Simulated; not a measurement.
# Rb2Cu4O4, PBE +U: a self-consistent calculation at fixed positions

Program: an electronic-structure code (development build), plane waves with its own PAW datasets. The cell is a known structure type with other elements put in, then strained and with its atoms displaced. It was generated, and needn't be a real material.

## Input

Lengths are in Å, energies in eV and positions fractional. Keys for the starting density, mixing and convergence are left out.

```yaml
crystal:
  lattice:
    - [-0.139758, 6.653753, 0.013722]
    - [5.947287, -0.127588, 0.004251]
    - [2.900316, 3.25292, -4.865826]
  atoms:
    - { symbol: Rb, position: [0.388063, 0.116346, 0.785207] }
    - { symbol: Rb, position: [0.632384, 0.872095, 0.239241] }
    - { symbol: Cu, position: [0.496994, 0.507233, 0.024973], spin: 1.0 }
    - { symbol: Cu, position: [0.024941, 0.502211, 0.966438], spin: 1.0 }
    - { symbol: O, position: [0.830499, 0.251583, 0.431891] }
    - { symbol: O, position: [0.234916, 0.267657, 0.439724] }
    - { symbol: O, position: [0.182051, 0.712018, 0.569436] }
    - { symbol: O, position: [0.736849, 0.673374, 0.621618] }
    - { symbol: Cu, position: [0.997694, 0.00193, 0.462593], spin: -1.0 }
    - { symbol: Cu, position: [0.998342, 0.479726, 0.5071], spin: -1.0 }
kpoints:
  mp_grid: { grid: [3, 4, 4], shift: [0.5, 0.0, 0.0] }
magnetization:
  spin_polarized: true
scf:
  occupations: { method: methfessel_paxton, width: 0.0211 }
hamiltonian:
  pseudopotentials: { kind: paw }
  xc: pbe
  hubbard:
    projectors: all-electron-ortho-atomic
    sites:
      - { species: Cu, l: d, u_eff: 2.26 }
      - { species: O, l: p, u_eff: 5.85 }
basis:
  ecutwfc: 420
```

## Result

- Free energy: -35291.1083 eV per cell, -3529.1108 eV per atom (its zero depends on the PAW datasets)
- Energy extrapolated to zero smearing: -35291.1083 eV per cell
- Valence electrons: 118
- k-points at the start of the run: 26
- Spin: collinear
- Total spin moment of the cell: about -2.0 μB

Electrons near each atom are the smooth valence density's integral over a sphere (radii in Å: Rb 1.40, Cu 1.40, O 0.95). The spheres may overlap, only waves up to 11 Å⁻¹ are summed, and the values aren't ionic charges. The spin moments are the program's own, from other spheres that don't overlap.

| Atom | Electrons | Spin moment, μB |
|---|---|---|
| Rb 1 | 7.50 | 0.00 |
| Rb 2 | 7.49 | 0.00 |
| Cu 3 | 18.34 | -0.02 |
| Cu 4 | 18.25 | -0.02 |
| O 5 | 5.64 | -0.20 |
| O 6 | 5.61 | -0.25 |
| O 7 | 5.62 | -0.18 |
| O 8 | 5.63 | -0.17 |
| Cu 9 | 18.59 | -0.61 |
| Cu 10 | 18.38 | -0.59 |

Long-wave Fourier components of the smooth valence density, as its integral over the cell times exp(-iG·r), in electrons:

| h k l | d, Å | Re | Im |
|---|---|---|---|
| 1 0 0 | 5.504 | 29.5 | -2.18 |
| 1 0 1 | 5.483 | -32.3 | -0.78 |
| 0 1 0 | 5.078 | -29.2 | -1.76 |
| 0 1 1 | 5.071 | -29.2 | -3.05 |
| 0 0 1 | 4.875 | -17.6 | -0.53 |
| 1 -1 0 | 4.528 | 0.02 | 6.43 |
| 1 1 1 | 4.341 | -1.86 | -5.73 |
| 2 0 1 | 3.325 | 8.16 | -5.84 |
| 1 -1 -1 | 3.320 | -10.9 | 8.88 |
| 1 -1 1 | 3.315 | 13.0 | -10.1 |
| 1 1 0 | 3.248 | -9.75 | -1.53 |
| 1 1 2 | 3.236 | 9.52 | -2.96 |
| 0 2 1 | 2.972 | 26.0 | -3.35 |
| 1 0 -1 | 2.925 | -37.7 | -3.89 |

This state isn't known to be the ground state.
